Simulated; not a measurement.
# Ca2Pt2O6, r2SCAN: a self-consistent calculation at fixed positions

Program: an electronic-structure code (development build), plane waves with its own PAW datasets. The cell is a slab in vacuum. It was generated, and needn't be a real material.

## Input

Lengths are in Å, energies in eV and positions fractional. Keys for the starting density, mixing and convergence are left out.

```yaml
crystal:
  lattice:
    - [3.055247, 0.0, 0.0]
    - [1.536144, 4.875001, 0.0]
    - [0.0, 0.0, 18.152247]
  atoms:
    - { symbol: Ca, position: [0.257786, 0.486399, 0.239544] }
    - { symbol: Ca, position: [0.768367, 0.501356, 0.043853] }
    - { symbol: Pt, position: [0.035128, 0.00696, 0.336658] }
    - { symbol: Pt, position: [0.019787, 0.979827, 0.135315] }
    - { symbol: O, position: [0.879574, 0.157231, 0.239193] }
    - { symbol: O, position: [0.109699, 0.835853, 0.045075] }
    - { symbol: O, position: [0.634515, 0.75897, 0.327049] }
    - { symbol: O, position: [0.33553, 0.249439, 0.12327] }
    - { symbol: O, position: [0.38437, 0.218605, 0.345149] }
    - { symbol: O, position: [0.648517, 0.745852, 0.14723] }
kpoints:
  mp_grid: { grid: [6, 4, 1], shift: [0.0, 0.5, 0.0] }
magnetization:
  spin_polarized: false
scf:
  occupations: { method: cold, width: 0.0141 }
  lower_state_search: "off"
hamiltonian:
  pseudopotentials: { kind: paw }
  xc: r2scan
basis:
  ecutwfc: 500
```

## Result

- Free energy: -32124.4599 eV per cell, -3212.4460 eV per atom (its zero depends on the PAW datasets)
- Energy extrapolated to zero smearing: -32124.4599 eV per cell
- Valence electrons: 92
- k-points at the start of the run: 12
- Spin: not polarised

Electrons near each atom are the smooth valence density's integral over a sphere (radii in Å: Ca 1.40, Pt 1.40, O 0.95). The spheres may overlap, only waves up to 11 Å⁻¹ are summed, and the values aren't ionic charges.

| Atom | Electrons |
|---|---|
| Ca 1 | 8.73 |
| Ca 2 | 8.74 |
| Pt 3 | 18.12 |
| Pt 4 | 18.15 |
| O 5 | 5.79 |
| O 6 | 5.87 |
| O 7 | 5.77 |
| O 8 | 5.78 |
| O 9 | 5.94 |
| O 10 | 5.86 |

Long-wave Fourier components of the smooth valence density, as its integral over the cell times exp(-iG·r), in electrons:

| h k l | d, Å | Re | Im |
|---|---|---|---|
| 0 0 1 | 18.152 | 20.3 | -67.7 |
| 0 0 2 | 9.076 | -19.0 | -13.0 |
| 0 0 3 | 6.051 | 11.3 | -13.2 |
| 0 1 0 | 4.875 | 20.6 | 0.96 |
| 0 1 1 | 4.708 | -5.50 | -12.1 |
| 0 1 -1 | 4.708 | -1.29 | 23.6 |
| 0 0 4 | 4.538 | -19.2 | -22.2 |
| 0 1 2 | 4.295 | -3.71 | 9.21 |
| 0 1 -2 | 4.295 | -12.3 | 3.57 |
| 0 1 3 | 3.796 | 6.90 | -7.46 |
| 0 1 -3 | 3.796 | -3.61 | 9.70 |
| 0 0 5 | 3.630 | -12.8 | 16.7 |
| 0 1 4 | 3.322 | -20.4 | -6.17 |
| 0 1 -4 | 3.322 | -26.0 | 3.97 |

This state isn't known to be the ground state.
